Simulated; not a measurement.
# Fe, a composed functional: a self-consistent calculation at fixed positions

Program: an electronic-structure code (development build), plane waves with its own PAW datasets. The system is an isolated atom, molecule or cluster in a periodic box.

## Input

Lengths are in Å, energies in eV and positions fractional. Keys for the starting density, mixing and convergence are left out.

```yaml
crystal:
  lattice:
    - [9.480775, 0.0, 0.0]
    - [0.0, 9.477593, 0.0]
    - [0.0, 0.0, 9.382527]
  atoms:
    - { symbol: Fe, position: [0.5, 0.5, 0.5], spin: 4.0 }
kpoints:
  mp_grid: { grid: [1, 1, 1], shift: [0.0, 0.0, 0.0] }
magnetization:
  spin_polarized: true
scf:
  occupations: { method: gaussian, width: 0.0273 }
hamiltonian:
  pseudopotentials: { kind: paw }
  xc: { exchange: { rpw86: 0.89, pbe: 0.11 }, correlation: pbesol }
basis:
  ecutwfc: 420
```

## Result

- Free energy: -4503.0769 eV per cell, -4503.0769 eV per atom (its zero depends on the PAW datasets)
- Energy extrapolated to zero smearing: -4503.0769 eV per cell
- Valence electrons: 16
- k-points at the start of the run: 1
- Spin: collinear
- Total spin moment of the cell: about 4.0 μB

Electrons near each atom are the smooth valence density's integral over a sphere (radii in Å: Fe 1.40). The spheres may overlap, only waves up to 11 Å⁻¹ are summed, and the values aren't ionic charges. The spin moments are the program's own, from other spheres that don't overlap.

| Atom | Electrons | Spin moment, μB |
|---|---|---|
| Fe 1 | 14.73 | 4.00 |

Long-wave Fourier components of the smooth valence density, as its integral over the cell times exp(-iG·r), in electrons:

| h k l | d, Å | Re | Im |
|---|---|---|---|
| 1 0 0 | 9.481 | -15.3 | 0.00 |
| 0 1 0 | 9.478 | -15.3 | 0.00 |
| 0 0 1 | 9.383 | -15.2 | 0.00 |
| 1 1 0 | 6.703 | 14.7 | 0.00 |
| 1 -1 0 | 6.703 | 14.7 | 0.00 |
| 1 0 1 | 6.669 | 14.6 | 0.00 |
| 1 0 -1 | 6.669 | 14.6 | 0.00 |
| 0 1 1 | 6.668 | 14.6 | 0.00 |
| 0 1 -1 | 6.668 | 14.6 | 0.00 |
| 1 1 1 | 5.454 | -14.1 | 0.00 |
| 1 1 -1 | 5.454 | -14.1 | 0.00 |
| 1 -1 1 | 5.454 | -14.1 | 0.00 |
| 1 -1 -1 | 5.454 | -14.1 | 0.00 |
| 2 0 0 | 4.740 | 13.7 | 0.00 |

This state isn't known to be the ground state.
